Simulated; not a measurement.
# Be2CaC2O6, r2SCAN: a self-consistent calculation at fixed positions

Program: an electronic-structure code (development build), plane waves with its own PAW datasets. The cell is a known structure type with other elements put in, at an estimated volume. It was generated, and needn't be a real material.

## Input

Lengths are in Å, energies in eV and positions fractional. Keys for the starting density, mixing and convergence are left out.

```yaml
crystal:
  lattice:
    - [4.643235, 0.0, 0.0]
    - [-2.321617, 4.02116, 0.0]
    - [-2.321617, 1.340384, 5.217567]
  atoms:
    - { symbol: Be, position: [0.20909, 0.79091, 0.62727] }
    - { symbol: Be, position: [0.79091, 0.20909, 0.37273] }
    - { symbol: Ca, position: [0.0, 0.0, 0.0] }
    - { symbol: C, position: [0.58945, 0.41055, 0.76835] }
    - { symbol: C, position: [0.41055, 0.58945, 0.23165] }
    - { symbol: O, position: [0.72499, 0.27501, 0.76208] }
    - { symbol: O, position: [0.72499, 0.6879, 0.76208] }
    - { symbol: O, position: [0.3121, 0.27501, 0.76208] }
    - { symbol: O, position: [0.27501, 0.72499, 0.23792] }
    - { symbol: O, position: [0.6879, 0.72499, 0.23792] }
    - { symbol: O, position: [0.27501, 0.3121, 0.23792] }
kpoints:
  mp_grid: { grid: [5, 5, 4], shift: [0.5, 0.5, 0.0] }
magnetization:
  spin_polarized: false
scf:
  occupations: { method: cold, width: 0.266 }
  lower_state_search: "off"
hamiltonian:
  pseudopotentials: { kind: paw }
  xc: r2scan
basis:
  ecutwfc: 500
```

## Result

- Free energy: -5907.0357 eV per cell, -537.0032 eV per atom (its zero depends on the PAW datasets)
- Energy extrapolated to zero smearing: -5907.0331 eV per cell
- Valence electrons: 58
- k-points at the start of the run: 33
- Spin: not polarised

Electrons near each atom are the smooth valence density's integral over a sphere (radii in Å: Be 1.31, Ca 1.40, C 1.06, O 0.95). The spheres may overlap, only waves up to 11 Å⁻¹ are summed, and the values aren't ionic charges.

| Atom | Electrons |
|---|---|
| Be 1 | 1.13 |
| Be 2 | 1.13 |
| Ca 3 | 9.84 |
| C 4 | 8.66 |
| C 5 | 8.66 |
| O 6 | 6.40 |
| O 7 | 6.40 |
| O 8 | 6.40 |
| O 9 | 6.40 |
| O 10 | 6.40 |
| O 11 | 6.40 |

Long-wave Fourier components of the smooth valence density, as its integral over the cell times exp(-iG·r), in electrons:

| h k l | d, Å | Re | Im |
|---|---|---|---|
| 0 0 1 | 5.218 | 9.56 | 0.00 |
| 0 1 0 | 3.895 | -4.04 | 0.00 |
| 1 -1 -1 | 3.895 | -4.04 | 0.00 |
| 1 0 0 | 3.895 | -4.04 | 0.00 |
| 0 1 1 | 3.577 | 17.4 | 0.00 |
| 1 -1 0 | 3.577 | 17.4 | 0.00 |
| 1 0 -1 | 3.577 | 17.4 | 0.00 |
| 0 1 -1 | 2.804 | -6.21 | 0.00 |
| 1 -1 -2 | 2.804 | -6.22 | 0.00 |
| 1 0 1 | 2.804 | -6.21 | 0.00 |
| 0 0 2 | 2.609 | -22.9 | 0.00 |
| 0 1 2 | 2.470 | 14.9 | 0.00 |
| 1 0 -2 | 2.470 | 14.9 | 0.00 |
| 1 -1 1 | 2.470 | 14.9 | 0.00 |

This state isn't known to be the ground state.
